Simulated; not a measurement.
# GeLiAl, PBE: a self-consistent calculation at fixed positions

Program: an electronic-structure code (development build), plane waves with its own PAW datasets. The cell is strained, with displaced atoms. It was generated, and needn't be a real material.

## Input

Lengths are in Å, energies in eV and positions fractional. Keys for the starting density, mixing and convergence are left out.

```yaml
crystal:
  lattice:
    - [-0.044834, 2.965954, 2.958035]
    - [3.023623, -0.07275, 2.985951]
    - [2.975665, 2.945912, -0.024792]
  atoms:
    - { symbol: Ge, position: [0.516548, 0.515457, 0.510214] }
    - { symbol: Li, position: [0.858187, 0.745309, 0.693682] }
    - { symbol: Al, position: [0.289103, 0.151587, 0.269005] }
kpoints:
  mp_grid: { grid: [5, 5, 5], shift: [0.0, 0.5, 0.0] }
magnetization:
  spin_polarized: false
scf:
  occupations: { method: fermi_dirac, width: 0.1255 }
  lower_state_search: "off"
hamiltonian:
  pseudopotentials: { kind: paw }
  xc: pbe
basis:
  ecutwfc: 420
```

## Result

- Free energy: -5037.1971 eV per cell, -1679.0657 eV per atom (its zero depends on the PAW datasets)
- Energy extrapolated to zero smearing: -5037.1864 eV per cell
- Valence electrons: 20
- k-points at the start of the run: 63
- Spin: not polarised

Electrons near each atom are the smooth valence density's integral over a sphere (radii in Å: Ge 1.40, Li 1.40, Al 1.40). The spheres may overlap, only waves up to 11 Å⁻¹ are summed, and the values aren't ionic charges.

| Atom | Electrons |
|---|---|
| Ge 1 | 13.24 |
| Li 2 | 3.00 |
| Al 3 | 2.12 |

Long-wave Fourier components of the smooth valence density, as the integral over the cell of the density times exp(-iG·r), in electrons:

| h k l | d, Å | Re | Im |
|---|---|---|---|
| 0 1 0 | 3.520 | -10.1 | 2.39 |
| 1 0 0 | 3.477 | -9.40 | 1.83 |
| 0 0 1 | 3.447 | -11.3 | 1.76 |
| 1 1 1 | 3.409 | -10.8 | 1.57 |
| 0 1 1 | 3.021 | 7.49 | -2.54 |
| 1 0 1 | 2.991 | 7.39 | -0.84 |
| 1 1 0 | 2.984 | 7.62 | -0.98 |
| 1 -1 0 | 2.159 | 8.73 | -0.97 |
| 0 1 -1 | 2.131 | 8.94 | -0.83 |
| 1 2 1 | 2.124 | 8.49 | -3.16 |
| 1 0 -1 | 2.122 | 8.28 | -1.60 |
| 2 1 1 | 2.094 | 7.78 | -3.94 |
| 1 1 2 | 2.093 | 8.62 | -2.35 |
| 0 2 1 | 1.837 | -5.78 | 0.36 |

This state isn't known to be the ground state.
